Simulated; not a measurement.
# As20, PBE: a self-consistent calculation at fixed positions

Program: an electronic-structure code (development build), plane waves with its own PAW datasets. The cell is a slab in vacuum. It was generated, and needn't be a real material.

## Input

Lengths are in Å, energies in eV and positions fractional. Keys for the starting density, mixing and convergence are left out.

```yaml
crystal:
  lattice:
    - [3.813518, 0.0, 0.0]
    - [-1.20972, 3.599561, 0.0]
    - [0.0, 0.0, 70.05734]
  atoms:
    - { symbol: As, position: [0.204064, 0.710023, 0.022243] }
    - { symbol: As, position: [0.744111, 0.253042, 0.065906] }
    - { symbol: As, position: [0.353862, 0.781953, 0.107731] }
    - { symbol: As, position: [0.7436, 0.258378, 0.151741] }
    - { symbol: As, position: [0.264479, 0.732705, 0.201931] }
    - { symbol: As, position: [0.814849, 0.141976, 0.247417] }
    - { symbol: As, position: [0.314569, 0.667256, 0.291354] }
    - { symbol: As, position: [0.718935, 0.121461, 0.332842] }
    - { symbol: As, position: [0.314051, 0.691855, 0.38008] }
    - { symbol: As, position: [0.748266, 0.151245, 0.423477] }
    - { symbol: As, position: [0.305174, 0.739486, 0.464619] }
    - { symbol: As, position: [0.67577, 0.084153, 0.512315] }
    - { symbol: As, position: [0.343505, 0.600499, 0.55389] }
    - { symbol: As, position: [0.793248, 0.108165, 0.60085] }
    - { symbol: As, position: [0.288958, 0.575475, 0.644598] }
    - { symbol: As, position: [0.898319, 0.065659, 0.691814] }
    - { symbol: As, position: [0.186153, 0.472884, 0.736217] }
    - { symbol: As, position: [0.772897, 0.011339, 0.780303] }
    - { symbol: As, position: [0.298992, 0.540007, 0.825796] }
    - { symbol: As, position: [0.837479, 0.037775, 0.871479] }
kpoints:
  mp_grid: { grid: [5, 5, 1], shift: [0.0, 0.0, 0.0] }
magnetization:
  spin_polarized: false
scf:
  occupations: { method: fermi_dirac }
  lower_state_search: "off"
hamiltonian:
  pseudopotentials: { kind: paw }
  xc: pbe
basis:
  ecutwfc: 420
```

## Result

- Free energy: -97080.0487 eV per cell, -4854.0024 eV per atom (its zero depends on the PAW datasets)
- Energy extrapolated to zero smearing: -97079.5162 eV per cell
- Valence electrons: 300
- k-points at the start of the run: 13
- Spin: not polarised

Electrons near each atom are the smooth valence density's integral over a sphere (radii in Å: As 1.40). The spheres may overlap, only waves up to 11 Å⁻¹ are summed, and the values aren't ionic charges.

| Atom | Electrons |
|---|---|
| As 1 | 13.35 |
| As 2 | 13.32 |
| As 3 | 13.33 |
| As 4 | 13.33 |
| As 5 | 13.33 |
| As 6 | 13.33 |
| As 7 | 13.33 |
| As 8 | 13.33 |
| As 9 | 13.34 |
| As 10 | 13.33 |
| As 11 | 13.34 |
| As 12 | 13.33 |
| As 13 | 13.33 |
| As 14 | 13.33 |
| As 15 | 13.33 |
| As 16 | 13.34 |
| As 17 | 13.33 |
| As 18 | 13.33 |
| As 19 | 13.31 |
| As 20 | 13.34 |

Long-wave Fourier components of the smooth valence density, as its integral over the cell times exp(-iG·r), in electrons:

| h k l | d, Å | Re | Im |
|---|---|---|---|
| 0 0 1 | 70.057 | -33.5 | -12.4 |
| 0 0 2 | 35.029 | -23.8 | -19.2 |
| 0 0 3 | 23.352 | -14.5 | -28.1 |
| 0 0 4 | 17.514 | -5.19 | -29.3 |
| 0 0 5 | 14.011 | -0.92 | -24.1 |
| 0 0 6 | 11.676 | 2.19 | -13.5 |
| 0 0 7 | 10.008 | 11.0 | -7.61 |
| 0 0 8 | 8.757 | 5.75 | -4.72 |
| 0 0 9 | 7.784 | 4.56 | 5.07 |
| 0 0 10 | 7.006 | -2.86 | -8.13 |
| 0 0 11 | 6.369 | -5.24 | -0.14 |
| 0 0 12 | 5.838 | -13.0 | -7.29 |
| 0 0 13 | 5.389 | 3.79 | -9.08 |
| 0 0 14 | 5.004 | -4.10 | -15.4 |

This state isn't known to be the ground state.
